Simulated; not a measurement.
# Se4N4C4Ca2, a composed functional: a self-consistent calculation at fixed positions

Program: an electronic-structure code (development build), plane waves with its own PAW datasets. The cell is a known structure type with other elements put in, then strained and with its atoms displaced. It was generated, and needn't be a real material.

## Input

Lengths are in Å, energies in eV and positions fractional. Keys for the starting density, mixing and convergence are left out.

```yaml
crystal:
  lattice:
    - [5.067758, 3.437221, -0.004703]
    - [5.037089, -3.391309, 0.013452]
    - [0.111204, 0.022782, -8.272999]
  atoms:
    - { symbol: Se, position: [0.736212, 0.869639, 0.333638] }
    - { symbol: Se, position: [0.132206, 0.264408, 0.173119] }
    - { symbol: Se, position: [0.260473, 0.150587, 0.677393] }
    - { symbol: Se, position: [0.856763, 0.73384, 0.827799] }
    - { symbol: "N", position: [0.760844, 0.348044, 0.559725] }
    - { symbol: "N", position: [0.663841, 0.23316, 0.951012] }
    - { symbol: "N", position: [0.234653, 0.638573, 0.44728] }
    - { symbol: "N", position: [0.337444, 0.772641, 0.044209] }
    - { symbol: C, position: [0.98932, 0.24559, 0.598122] }
    - { symbol: C, position: [0.746032, 0.00797, 0.888701] }
    - { symbol: C, position: [0.003784, 0.759167, 0.403682] }
    - { symbol: C, position: [0.253597, 0.97659, 0.112527] }
    - { symbol: Ca, position: [0.591894, 0.426408, 0.267981] }
    - { symbol: Ca, position: [0.407353, 0.603254, 0.745893] }
kpoints:
  mp_grid: { grid: [3, 3, 2], shift: [0.0, 0.0, 0.0] }
magnetization:
  spin_polarized: false
scf:
  occupations: { method: tetrahedron }
  lower_state_search: "off"
hamiltonian:
  pseudopotentials: { kind: paw }
  xc: { exchange: { slater: 0.81, b88: 0.19 }, correlation: pbe }
basis:
  ecutwfc: 420
```

## Result

- Free energy: -27453.3083 eV per cell, -1960.9506 eV per atom (its zero depends on the PAW datasets)
- Valence electrons: 120
- k-points at the start of the run: 10
- Spin: not polarised

Electrons near each atom are the smooth valence density's integral over a sphere (radii in Å: Se 1.40, N 1.02, C 1.06, Ca 1.40). The spheres may overlap, only waves up to 11 Å⁻¹ are summed, and the values aren't ionic charges.

| Atom | Electrons |
|---|---|
| Se 1 | 15.50 |
| Se 2 | 15.37 |
| Se 3 | 15.40 |
| Se 4 | 15.53 |
| N 5 | 4.91 |
| N 6 | 4.82 |
| N 7 | 4.85 |
| N 8 | 5.01 |
| C 9 | 4.28 |
| C 10 | 4.34 |
| C 11 | 4.29 |
| C 12 | 4.44 |
| Ca 13 | 8.30 |
| Ca 14 | 8.30 |

Long-wave Fourier components of the smooth valence density, as its integral over the cell times exp(-iG·r), in electrons:

| h k l | d, Å | Re | Im |
|---|---|---|---|
| 0 0 1 | 8.273 | -1.55 | 0.87 |
| 1 0 0 | 5.681 | 5.34 | 0.73 |
| 0 1 0 | 5.634 | 4.16 | 0.10 |
| 1 1 0 | 5.052 | -15.2 | -0.85 |
| 1 0 1 | 4.709 | 4.19 | -1.39 |
| 0 1 1 | 4.662 | -2.36 | 0.14 |
| 1 0 -1 | 4.658 | -4.38 | -0.30 |
| 0 1 -1 | 4.651 | 6.43 | 0.96 |
| 1 1 1 | 4.336 | -0.86 | -3.04 |
| 1 1 -1 | 4.288 | -0.17 | -0.49 |
| 0 0 2 | 4.136 | -26.1 | 2.19 |
| 1 -1 0 | 3.414 | 25.0 | 2.36 |
| 1 0 2 | 3.362 | -36.7 | -0.63 |
| 0 1 2 | 3.338 | -35.3 | 1.29 |

This state isn't known to be the ground state.
